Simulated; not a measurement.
# Ga12Y2, a composed functional: a self-consistent calculation at fixed positions

Program: an electronic-structure code (development build), plane waves with its own PAW datasets. The cell is strained, with displaced atoms. It was generated, and needn't be a real material.

## Input

Lengths are in Å, energies in eV and positions fractional. Keys for the starting density, mixing and convergence are left out.

```yaml
crystal:
  lattice:
    - [5.715641, -0.093484, -0.029343]
    - [-0.093484, 6.064767, -0.011245]
    - [-0.037248, -0.014274, 7.529312]
  atoms:
    - { symbol: Ga, position: [0.989258, 0.972384, 0.168885] }
    - { symbol: Ga, position: [0.989145, 0.007374, 0.836817] }
    - { symbol: Ga, position: [0.497882, 0.500108, 0.842753] }
    - { symbol: Ga, position: [0.502113, 0.49277, 0.163146] }
    - { symbol: Ga, position: [0.688093, 0.190685, 0.34433] }
    - { symbol: Ga, position: [0.809002, 0.659101, 0.348236] }
    - { symbol: Ga, position: [0.299059, 0.809154, 0.350608] }
    - { symbol: Ga, position: [0.168315, 0.308435, 0.360017] }
    - { symbol: Ga, position: [0.690833, 0.805698, 0.637572] }
    - { symbol: Ga, position: [0.8258, 0.340782, 0.638385] }
    - { symbol: Ga, position: [0.308671, 0.178792, 0.653069] }
    - { symbol: Ga, position: [0.183746, 0.67342, 0.645802] }
    - { symbol: "Y", position: [0.002431, 0.503425, 0.999822] }
    - { symbol: "Y", position: [0.50658, 0.993219, 0.983295] }
kpoints:
  mp_grid: { grid: [3, 3, 3], shift: [0.0, 0.5, 0.5] }
magnetization:
  spin_polarized: false
scf:
  occupations: { method: fermi_dirac, width: 0.0126 }
  lower_state_search: "off"
hamiltonian:
  pseudopotentials: { kind: paw }
  xc: { exchange: { pbe: 0.46, b88: 0.54 }, correlation: lyp }
basis:
  ecutwfc: 420
```

## Result

- Free energy: -53172.6859 eV per cell, -3798.0490 eV per atom (its zero depends on the PAW datasets)
- Energy extrapolated to zero smearing: -53172.6846 eV per cell
- Valence electrons: 178
- k-points at the start of the run: 14
- Spin: not polarised

Electrons near each atom are the smooth valence density's integral over a sphere (radii in Å: Ga 1.40, Y 1.40). The spheres may overlap, only waves up to 11 Å⁻¹ are summed, and the values aren't ionic charges.

| Atom | Electrons |
|---|---|
| Ga 1 | 12.34 |
| Ga 2 | 12.31 |
| Ga 3 | 12.34 |
| Ga 4 | 12.37 |
| Ga 5 | 12.16 |
| Ga 6 | 12.23 |
| Ga 7 | 12.14 |
| Ga 8 | 12.12 |
| Ga 9 | 12.12 |
| Ga 10 | 12.10 |
| Ga 11 | 12.18 |
| Ga 12 | 12.15 |
| Y 13 | 8.94 |
| Y 14 | 8.91 |

Long-wave Fourier components of the smooth valence density, as its integral over the cell times exp(-iG·r), in electrons:

| h k l | d, Å | Re | Im |
|---|---|---|---|
| 0 0 1 | 7.529 | -14.5 | -0.46 |
| 0 1 0 | 6.062 | -4.84 | 1.42 |
| 1 0 0 | 5.713 | 3.53 | 1.87 |
| 0 1 -1 | 4.731 | 1.64 | 0.27 |
| 0 1 1 | 4.713 | 2.95 | 1.27 |
| 1 0 -1 | 4.574 | -5.47 | 1.61 |
| 1 0 1 | 4.529 | -0.86 | -0.26 |
| 1 -1 0 | 4.225 | 13.9 | -2.10 |
| 1 1 0 | 4.093 | 13.6 | -1.41 |
| 0 0 2 | 3.764 | -27.4 | 1.38 |
| 1 -1 -1 | 3.692 | 18.6 | -0.71 |
| 1 -1 1 | 3.677 | 13.1 | 2.06 |
| 1 1 -1 | 3.611 | 15.3 | 9.57 |
| 1 1 1 | 3.581 | 17.7 | 0.63 |

This state isn't known to be the ground state.
